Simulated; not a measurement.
# Sr4Zn2N4, r2SCAN: a self-consistent calculation at fixed positions

Program: an electronic-structure code (development build), plane waves with its own PAW datasets. The cell is strained, with displaced atoms. It was generated, and needn't be a real material.

## Input

Lengths are in Å, energies in eV and positions fractional. Keys for the starting density, mixing and convergence are left out.

```yaml
crystal:
  lattice:
    - [-1.916616, 1.859066, 6.493834]
    - [3.831973, 0.04607, -0.014112]
    - [0.092139, 7.633528, -0.031345]
  atoms:
    - { symbol: Sr, position: [0.661227, 0.341267, 0.364968] }
    - { symbol: Sr, position: [0.703141, 0.392787, 0.804354] }
    - { symbol: Sr, position: [0.283897, 0.651902, 0.156967] }
    - { symbol: Sr, position: [0.343133, 0.728968, 0.621802] }
    - { symbol: Zn, position: [0.980278, 0.972413, 0.027487] }
    - { symbol: Zn, position: [0.989072, 0.999056, 0.506977] }
    - { symbol: "N", position: [0.28427, 0.083715, 0.909321] }
    - { symbol: "N", position: [0.268976, 0.091891, 0.4219] }
    - { symbol: "N", position: [0.724634, 0.897562, 0.553112] }
    - { symbol: "N", position: [0.692883, 0.795402, 0.074646] }
kpoints:
  mp_grid: { grid: [3, 5, 3], shift: [0.5, 0.5, 0.0] }
magnetization:
  spin_polarized: false
scf:
  occupations: { method: fermi_dirac, width: 0.014 }
  lower_state_search: "off"
hamiltonian:
  pseudopotentials: { kind: paw }
  xc: r2scan
basis:
  ecutwfc: 500
```

## Result

- Free energy: -22416.1902 eV per cell, -2241.6190 eV per atom (its zero depends on the PAW datasets)
- Energy extrapolated to zero smearing: -22416.1902 eV per cell
- Valence electrons: 84
- k-points at the start of the run: 23
- Spin: not polarised

Electrons near each atom are the smooth valence density's integral over a sphere (radii in Å: Sr 1.40, Zn 1.40, N 1.02). The spheres may overlap, only waves up to 11 Å⁻¹ are summed, and the values aren't ionic charges.

| Atom | Electrons |
|---|---|
| Sr 1 | 8.17 |
| Sr 2 | 8.08 |
| Sr 3 | 8.10 |
| Sr 4 | 8.24 |
| Zn 5 | 11.66 |
| Zn 6 | 12.31 |
| N 7 | 4.67 |
| N 8 | 4.86 |
| N 9 | 4.99 |
| N 10 | 4.70 |

Long-wave Fourier components of the smooth valence density, as the integral over the cell of the density times exp(-iG·r), in electrons:

| h k l | d, Å | Re | Im |
|---|---|---|---|
| 0 0 1 | 7.338 | -4.71 | -1.29 |
| 1 0 0 | 6.494 | 4.66 | 1.75 |
| 1 0 1 | 5.703 | -0.09 | -2.76 |
| 1 0 -1 | 4.311 | 4.62 | 0.72 |
| 1 -1 0 | 3.682 | 14.1 | -3.85 |
| 0 0 2 | 3.669 | 20.5 | -4.39 |
| 0 1 0 | 3.667 | 18.2 | 5.74 |
| 1 0 2 | 3.653 | 12.8 | -2.94 |
| 0 1 1 | 3.423 | -2.09 | 3.25 |
| 1 -1 1 | 3.364 | 4.12 | -3.12 |
| 2 0 1 | 3.327 | -3.30 | -0.71 |
| 2 0 0 | 3.247 | -10.1 | 1.50 |
| 1 -1 -1 | 3.222 | 0.11 | 0.93 |
| 0 1 -1 | 3.155 | -3.74 | 3.06 |

This state isn't known to be the ground state.
